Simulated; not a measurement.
# Sr2NBr, r2SCAN: a self-consistent calculation at fixed positions

Program: an electronic-structure code (development build), plane waves with its own PAW datasets. The cell matches entry 1528372 of the Crystallography Open Database, at 0.976 times its volume per atom.

## Input

Lengths are in Å, energies in eV and positions fractional. Keys for the starting density, mixing and convergence are left out.

```yaml
crystal:
  lattice:
    - [3.901259, 0.0, 0.0]
    - [-1.95063, 3.378591, 0.0]
    - [0.0, -2.252391, 7.221685]
  atoms:
    - { symbol: Sr, position: [0.2277, 0.4554, 0.6831] }
    - { symbol: Sr, position: [0.7723, 0.5446, 0.3169] }
    - { symbol: "N", position: [0.5, 0.0, 0.5] }
    - { symbol: Br, position: [0.0, 0.0, 0.0] }
kpoints:
  mp_grid: { grid: [5, 6, 3], shift: [0.0, 0.0, 0.0] }
magnetization:
  spin_polarized: false
scf:
  occupations: { method: tetrahedron }
  lower_state_search: "off"
hamiltonian:
  pseudopotentials: { kind: paw }
  xc: r2scan
basis:
  ecutwfc: 500
```

## Result

- Free energy: -10293.9736 eV per cell, -2573.4934 eV per atom (its zero depends on the PAW datasets)
- Valence electrons: 32
- k-points at the start of the run: 46
- Spin: not polarised

Electrons near each atom are the smooth valence density's integral over a sphere (radii in Å: Sr 1.40, N 1.02, Br 1.40). The spheres may overlap, only waves up to 11 Å⁻¹ are summed, and the values aren't ionic charges.

| Atom | Electrons |
|---|---|
| Sr 1 | 8.13 |
| Sr 2 | 8.13 |
| N 3 | 4.73 |
| Br 4 | 6.18 |

Long-wave Fourier components of the smooth valence density, as its integral over the cell times exp(-iG·r), in electrons:

| h k l | d, Å | Re | Im |
|---|---|---|---|
| 0 0 1 | 7.222 | -5.82 | 0.00 |
| 0 0 2 | 3.611 | 0.52 | 0.00 |
| 1 0 0 | 3.338 | 0.95 | 0.00 |
| 1 -1 0 | 3.338 | 0.95 | 0.00 |
| 0 1 -1 | 3.338 | 0.95 | 0.00 |
| 1 0 -1 | 3.225 | -2.62 | 0.00 |
| 1 -1 1 | 3.225 | -2.62 | 0.00 |
| 0 1 0 | 3.225 | -2.62 | 0.00 |
| 0 1 -2 | 2.867 | 13.6 | 0.00 |
| 1 0 1 | 2.867 | 13.6 | 0.00 |
| 1 -1 -1 | 2.867 | 13.6 | 0.00 |
| 1 0 -2 | 2.664 | 4.25 | 0.00 |
| 1 -1 2 | 2.664 | 4.25 | 0.00 |
| 0 1 1 | 2.664 | 4.25 | 0.00 |

This state isn't known to be the ground state.
